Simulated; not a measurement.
# O8Fe4H4, PBE: a self-consistent calculation at fixed positions

Program: an electronic-structure code (development build), plane waves with its own PAW datasets. The cell is strained, with displaced atoms. It was generated, and needn't be a real material.

## Input

Lengths are in Å, energies in eV and positions fractional. Keys for the starting density, mixing and convergence are left out.

```yaml
crystal:
  lattice:
    - [4.685974, -0.04372, 0.166139]
    - [-0.094223, 10.290167, -0.065922]
    - [0.108492, -0.019974, 3.10181]
  atoms:
    - { symbol: O, position: [0.233258, 0.296733, 0.261825] }
    - { symbol: O, position: [0.758455, 0.707816, 0.76109] }
    - { symbol: O, position: [0.711712, 0.214946, 0.742525] }
    - { symbol: O, position: [0.242439, 0.797517, 0.256137] }
    - { symbol: O, position: [0.753396, 0.45485, 0.264786] }
    - { symbol: O, position: [0.236473, 0.543095, 0.745825] }
    - { symbol: O, position: [0.262512, 0.045464, 0.748041] }
    - { symbol: O, position: [0.739092, 0.953639, 0.290114] }
    - { symbol: Fe, position: [0.539703, 0.653624, 0.258091] }
    - { symbol: Fe, position: [0.473475, 0.348952, 0.766172] }
    - { symbol: Fe, position: [0.026324, 0.847634, 0.746809] }
    - { symbol: Fe, position: [0.961785, 0.149892, 0.267653] }
    - { symbol: H, position: [0.992217, 0.994283, 0.014396] }
    - { symbol: H, position: [0.010856, 0.999001, 0.54444] }
    - { symbol: H, position: [0.490107, 0.490335, 0.011943] }
    - { symbol: H, position: [0.495425, 0.497493, 0.510305] }
kpoints:
  mp_grid: { grid: [4, 2, 6], shift: [0.5, 0.0, 0.5] }
magnetization:
  spin_polarized: false
scf:
  occupations: { method: fermi_dirac }
  lower_state_search: "off"
hamiltonian:
  pseudopotentials: { kind: paw }
  xc: pbe
basis:
  ecutwfc: 420
```

## Result

- Free energy: -22508.2571 eV per cell, -1406.7661 eV per atom (its zero depends on the PAW datasets)
- Energy extrapolated to zero smearing: -22508.0278 eV per cell
- Valence electrons: 116
- k-points at the start of the run: 24
- Spin: not polarised

Electrons near each atom are the smooth valence density's integral over a sphere (radii in Å: O 0.95, Fe 1.40, H 0.66). The spheres may overlap, only waves up to 11 Å⁻¹ are summed, and the values aren't ionic charges.

| Atom | Electrons |
|---|---|
| O 1 | 5.55 |
| O 2 | 5.60 |
| O 3 | 5.58 |
| O 4 | 5.56 |
| O 5 | 5.42 |
| O 6 | 5.41 |
| O 7 | 5.41 |
| O 8 | 5.42 |
| Fe 9 | 15.86 |
| Fe 10 | 16.34 |
| Fe 11 | 16.24 |
| Fe 12 | 15.75 |
| H 13 | 0.65 |
| H 14 | 0.65 |
| H 15 | 0.64 |
| H 16 | 0.67 |

Long-wave Fourier components of the smooth valence density, as its integral over the cell times exp(-iG·r), in electrons:

| h k l | d, Å | Re | Im |
|---|---|---|---|
| 0 1 0 | 10.288 | -0.08 | 0.13 |
| 0 2 0 | 5.144 | -15.4 | 1.39 |
| 1 0 0 | 4.677 | -0.34 | 1.87 |
| 1 -1 0 | 4.286 | 31.2 | -1.92 |
| 1 1 0 | 4.229 | 30.5 | 1.50 |
| 1 -2 0 | 3.491 | -8.51 | -1.49 |
| 1 2 0 | 3.430 | 9.20 | -0.87 |
| 0 3 0 | 3.429 | 0.35 | -0.75 |
| 0 0 1 | 3.096 | -2.99 | 0.25 |
| 0 1 -1 | 2.974 | -2.08 | 0.07 |
| 0 1 1 | 2.955 | -1.68 | -0.38 |
| 1 -3 0 | 2.789 | -38.0 | 1.07 |
| 1 3 0 | 2.742 | -38.3 | 0.54 |
| 1 0 1 | 2.669 | 6.53 | -2.14 |

This state isn't known to be the ground state.
